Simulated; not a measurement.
# K2O6Ce2, PBE: a self-consistent calculation at fixed positions

Program: an electronic-structure code (development build), plane waves with its own PAW datasets. The cell is disordered. It was generated, and needn't be a real material.

## Input

Lengths are in Å, energies in eV and positions fractional. Keys for the starting density, mixing and convergence are left out.

```yaml
crystal:
  lattice:
    - [5.032743, 0.267984, 0.633412]
    - [-0.880327, 6.195946, 0.514146]
    - [1.03189, -0.663941, 5.877238]
  atoms:
    - { symbol: K, position: [0.108188, 0.81902, 0.853072] }
    - { symbol: K, position: [0.8857, 0.459445, 0.496796] }
    - { symbol: O, position: [0.376752, 0.184519, 0.796828] }
    - { symbol: O, position: [0.22739, 0.885806, 0.312571] }
    - { symbol: O, position: [0.648995, 0.989954, 0.043896] }
    - { symbol: O, position: [0.081479, 0.15148, 0.123259] }
    - { symbol: O, position: [0.694265, 0.228709, 0.853949] }
    - { symbol: O, position: [0.180691, 0.40696, 0.840562] }
    - { symbol: Ce, position: [0.502285, 0.555193, 0.107156] }
    - { symbol: Ce, position: [0.70509, 0.947374, 0.449151] }
kpoints:
  mp_grid: { grid: [4, 3, 3], shift: [0.5, 0.5, 0.0] }
magnetization:
  spin_polarized: false
scf:
  occupations: { method: fermi_dirac }
  lower_state_search: "off"
hamiltonian:
  pseudopotentials: { kind: paw }
  xc: pbe
basis:
  ecutwfc: 420
```

## Result

- Free energy: -19620.0965 eV per cell, -1962.0097 eV per atom (its zero depends on the PAW datasets)
- Energy extrapolated to zero smearing: -19619.7807 eV per cell
- Valence electrons: 78
- k-points at the start of the run: 18
- Spin: not polarised

Electrons near each atom are the smooth valence density's integral over a sphere (radii in Å: K 1.40, O 0.95, Ce 1.40). The spheres may overlap, only waves up to 11 Å⁻¹ are summed, and the values aren't ionic charges.

| Atom | Electrons |
|---|---|
| K 1 | 7.97 |
| K 2 | 7.93 |
| O 3 | 5.36 |
| O 4 | 5.43 |
| O 5 | 5.39 |
| O 6 | 5.36 |
| O 7 | 5.39 |
| O 8 | 5.38 |
| Ce 9 | 9.25 |
| Ce 10 | 9.26 |

Long-wave Fourier components of the smooth valence density, as its integral over the cell times exp(-iG·r), in electrons:

| h k l | d, Å | Re | Im |
|---|---|---|---|
| 0 1 0 | 6.258 | 7.63 | -3.26 |
| 0 0 1 | 5.749 | 11.0 | 1.09 |
| 1 0 0 | 4.856 | -0.53 | 0.47 |
| 1 0 1 | 4.371 | -2.79 | -6.67 |
| 0 1 -1 | 4.304 | -8.29 | -1.01 |
| 0 1 1 | 4.167 | 9.66 | -9.55 |
| 1 -1 0 | 3.962 | -3.83 | 1.62 |
| 1 -1 1 | 3.731 | 16.1 | -3.54 |
| 1 1 0 | 3.723 | 1.05 | 2.68 |
| 1 1 1 | 3.452 | -4.32 | -0.44 |
| 1 0 -1 | 3.280 | -7.83 | -8.61 |
| 0 2 0 | 3.129 | 6.93 | 7.01 |
| 1 -1 -1 | 2.935 | 0.50 | 8.18 |
| 1 1 -1 | 2.876 | 17.9 | 9.31 |

This state isn't known to be the ground state.
